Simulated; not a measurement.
# Cu2S8Nb2K4, PBE: a self-consistent calculation at fixed positions

Program: an electronic-structure code (development build), plane waves with its own PAW datasets. The cell is a crystal's, with a point defect. It was generated, and needn't be a real material.

## Input

Lengths are in Å, energies in eV and positions fractional. Keys for the starting density, mixing and convergence are left out.

```yaml
crystal:
  lattice:
    - [-5.487777, 0.050402, -0.085025]
    - [2.919921, -0.06499, 11.140407]
    - [2.684634, 6.548482, 0.019919]
  atoms:
    - { symbol: Cu, position: [0.631718, 0.250395, 0.247843] }
    - { symbol: Cu, position: [0.385383, 0.751113, 0.760487] }
    - { symbol: S, position: [0.31921, 0.36312, 0.054336] }
    - { symbol: S, position: [0.048551, 0.363307, 0.458317] }
    - { symbol: S, position: [0.413466, 0.138319, 0.448809] }
    - { symbol: S, position: [0.724267, 0.128763, 0.040804] }
    - { symbol: Nb, position: [0.680642, 0.639829, 0.949634] }
    - { symbol: S, position: [0.959183, 0.642675, 0.546976] }
    - { symbol: S, position: [0.5889, 0.861729, 0.547149] }
    - { symbol: S, position: [0.265184, 0.860447, 0.953182] }
    - { symbol: K, position: [0.311177, 0.605139, 0.249958] }
    - { symbol: K, position: [0.941619, 0.891853, 0.242174] }
    - { symbol: K, position: [0.690617, 0.392782, 0.741138] }
    - { symbol: K, position: [0.053345, 0.109589, 0.749772] }
    - { symbol: Nb, position: [0.130364, 0.248751, 0.261246] }
    - { symbol: S, position: [0.870261, 0.749737, 0.74664] }
kpoints:
  mp_grid: { grid: [4, 2, 3], shift: [0.0, 0.0, 0.5] }
magnetization:
  spin_polarized: false
scf:
  occupations: { method: fermi_dirac }
  lower_state_search: "off"
hamiltonian:
  pseudopotentials: { kind: paw }
  xc: pbe
basis:
  ecutwfc: 420
```

## Result

- Free energy: -35727.6286 eV per cell, -2232.9768 eV per atom (its zero depends on the PAW datasets)
- Energy extrapolated to zero smearing: -35727.4570 eV per cell
- Valence electrons: 148
- k-points at the start of the run: 14
- Spin: not polarised

Electrons near each atom are the smooth valence density's integral over a sphere (radii in Å: Cu 1.40, S 1.32, Nb 1.40, K 1.40). The spheres may overlap, only waves up to 11 Å⁻¹ are summed, and the values aren't ionic charges.

| Atom | Electrons |
|---|---|
| Cu 1 | 18.81 |
| Cu 2 | 18.95 |
| S 3 | 5.47 |
| S 4 | 5.47 |
| S 5 | 5.47 |
| S 6 | 5.36 |
| Nb 7 | 11.52 |
| S 8 | 5.30 |
| S 9 | 5.28 |
| S 10 | 5.28 |
| K 11 | 7.86 |
| K 12 | 7.85 |
| K 13 | 7.84 |
| K 14 | 7.83 |
| Nb 15 | 11.85 |
| S 16 | 5.72 |

Long-wave Fourier components of the smooth valence density, as the integral over the cell of the density times exp(-iG·r), in electrons:

| h k l | d, Å | Re | Im |
|---|---|---|---|
| 0 1 0 | 11.094 | -3.87 | -1.19 |
| 0 0 1 | 6.573 | 6.07 | -4.11 |
| 0 1 -1 | 5.671 | 39.2 | 7.45 |
| 0 1 1 | 5.638 | -44.2 | 5.32 |
| 0 2 0 | 5.547 | -50.7 | -5.44 |
| 1 -1 0 | 5.000 | -2.68 | 4.10 |
| 1 -1 -1 | 4.933 | 13.5 | 0.94 |
| 1 0 0 | 4.932 | -13.0 | 2.28 |
| 1 0 -1 | 4.878 | -10.3 | 9.75 |
| 1 -2 0 | 4.259 | 15.0 | -0.08 |
| 0 2 -1 | 4.253 | -2.81 | -9.39 |
| 0 2 1 | 4.225 | 0.59 | -0.57 |
| 1 -2 -1 | 4.211 | 15.7 | -5.82 |
| 1 1 0 | 4.135 | 16.3 | -8.64 |

This state isn't known to be the ground state.
